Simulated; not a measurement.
# Cs4Cu2Cr2O12, PBE +U: a self-consistent calculation at fixed positions

Program: an electronic-structure code (development build), plane waves with its own PAW datasets. The cell is a known structure type with other elements put in, at an estimated volume. It was generated, and needn't be a real material.

## Input

Lengths are in Å, energies in eV and positions fractional. Keys for the starting density, mixing and convergence are left out.

```yaml
crystal:
  lattice:
    - [4.15582647, 4.15582647, 8.31165295]
    - [-4.15582647, 4.15582647, 0.0]
    - [4.15582647, 4.15582647, 0.0]
  atoms:
    - { symbol: Cs, position: [0.25, 0.0, 0.25] }
    - { symbol: Cs, position: [0.75, 0.5, 0.25] }
    - { symbol: Cs, position: [0.25, 0.5, 0.75] }
    - { symbol: Cs, position: [0.75, 0.0, 0.75] }
    - { symbol: Cu, position: [0.0, 0.0, 0.0] }
    - { symbol: Cu, position: [0.5, 0.5, 0.0] }
    - { symbol: Cr, position: [0.0, 0.5, 0.5] }
    - { symbol: Cr, position: [0.5, 0.0, 0.5] }
    - { symbol: O, position: [0.0, 0.7395, 0.2605] }
    - { symbol: O, position: [0.5, 0.2395, 0.2605] }
    - { symbol: O, position: [0.0, 0.2605, 0.2605] }
    - { symbol: O, position: [0.5, 0.7605, 0.2605] }
    - { symbol: O, position: [0.0, 0.2605, 0.7395] }
    - { symbol: O, position: [0.5, 0.7605, 0.7395] }
    - { symbol: O, position: [0.0, 0.7395, 0.7395] }
    - { symbol: O, position: [0.5, 0.2395, 0.7395] }
    - { symbol: O, position: [0.2605, 0.0, 0.7395] }
    - { symbol: O, position: [0.7605, 0.5, 0.7395] }
    - { symbol: O, position: [0.2395, 0.5, 0.2605] }
    - { symbol: O, position: [0.7395, 0.0, 0.2605] }
kpoints:
  mp_grid: { grid: [2, 3, 4], shift: [0.0, 0.0, 0.0] }
magnetization:
  spin_polarized: true
scf:
  occupations: { method: fermi_dirac }
hamiltonian:
  pseudopotentials: { kind: paw }
  xc: pbe
  hubbard:
    projectors: all-electron-ortho-atomic
    sites:
      - { species: Cr, l: d, u_eff: 2.66 }
      - { species: Cu, l: d, u_eff: 2.39 }
basis:
  ecutwfc: 420
```

## Result

- Free energy: -49476.6837 eV per cell, -2473.8342 eV per atom (its zero depends on the PAW datasets)
- Energy extrapolated to zero smearing: -49476.3792 eV per cell
- Valence electrons: 174
- k-points at the start of the run: 10
- Spin: collinear
- Total spin moment of the cell: about -6.0 μB

Electrons near each atom are the smooth valence density's integral over a sphere (radii in Å: Cs 1.40, Cu 1.40, Cr 1.40, O 0.95). The spheres may overlap, only waves up to 11 Å⁻¹ are summed, and the values aren't ionic charges. The spin moments are the program's own, from other spheres that don't overlap.

| Atom | Electrons | Spin moment, μB |
|---|---|---|
| Cs 1 | 6.74 | -0.10 |
| Cs 2 | 6.74 | -0.10 |
| Cs 3 | 6.74 | -0.10 |
| Cs 4 | 6.74 | -0.10 |
| Cu 5 | 18.31 | -0.61 |
| Cu 6 | 18.31 | -0.61 |
| Cr 7 | 13.85 | 1.69 |
| Cr 8 | 13.85 | 1.69 |
| O 9 | 5.46 | -0.63 |
| O 10 | 5.46 | -0.63 |
| O 11 | 5.46 | -0.63 |
| O 12 | 5.46 | -0.63 |
| O 13 | 5.46 | -0.63 |
| O 14 | 5.46 | -0.63 |
| O 15 | 5.46 | -0.63 |
| O 16 | 5.46 | -0.63 |
| O 17 | 5.46 | -0.63 |
| O 18 | 5.46 | -0.63 |
| O 19 | 5.46 | -0.63 |
| O 20 | 5.46 | -0.63 |

Long-wave Fourier components of the smooth valence density, as its integral over the cell times exp(-iG·r), in electrons:

| h k l | d, Å | Re | Im |
|---|---|---|---|
| 0 0 1 | 4.799 | 6.31 | 0.00 |
| 1 1 0 | 4.799 | 6.31 | 0.00 |
| 1 -1 0 | 4.799 | 6.31 | 0.00 |
| 2 0 1 | 4.799 | 6.31 | 0.00 |
| 2 0 0 | 4.156 | 55.0 | 0.00 |
| 1 1 1 | 4.156 | 55.0 | 0.00 |
| 1 -1 1 | 4.156 | 55.0 | 0.00 |
| 1 1 -1 | 2.939 | 40.9 | 0.00 |
| 1 -1 -1 | 2.939 | 40.9 | 0.00 |
| 3 1 1 | 2.939 | 40.9 | 0.00 |
| 3 -1 1 | 2.939 | 40.9 | 0.00 |
| 0 2 0 | 2.939 | 40.9 | 0.00 |
| 2 0 2 | 2.939 | 40.9 | 0.00 |
| 2 0 -1 | 2.506 | 11.4 | 0.00 |

This state isn't known to be the ground state.
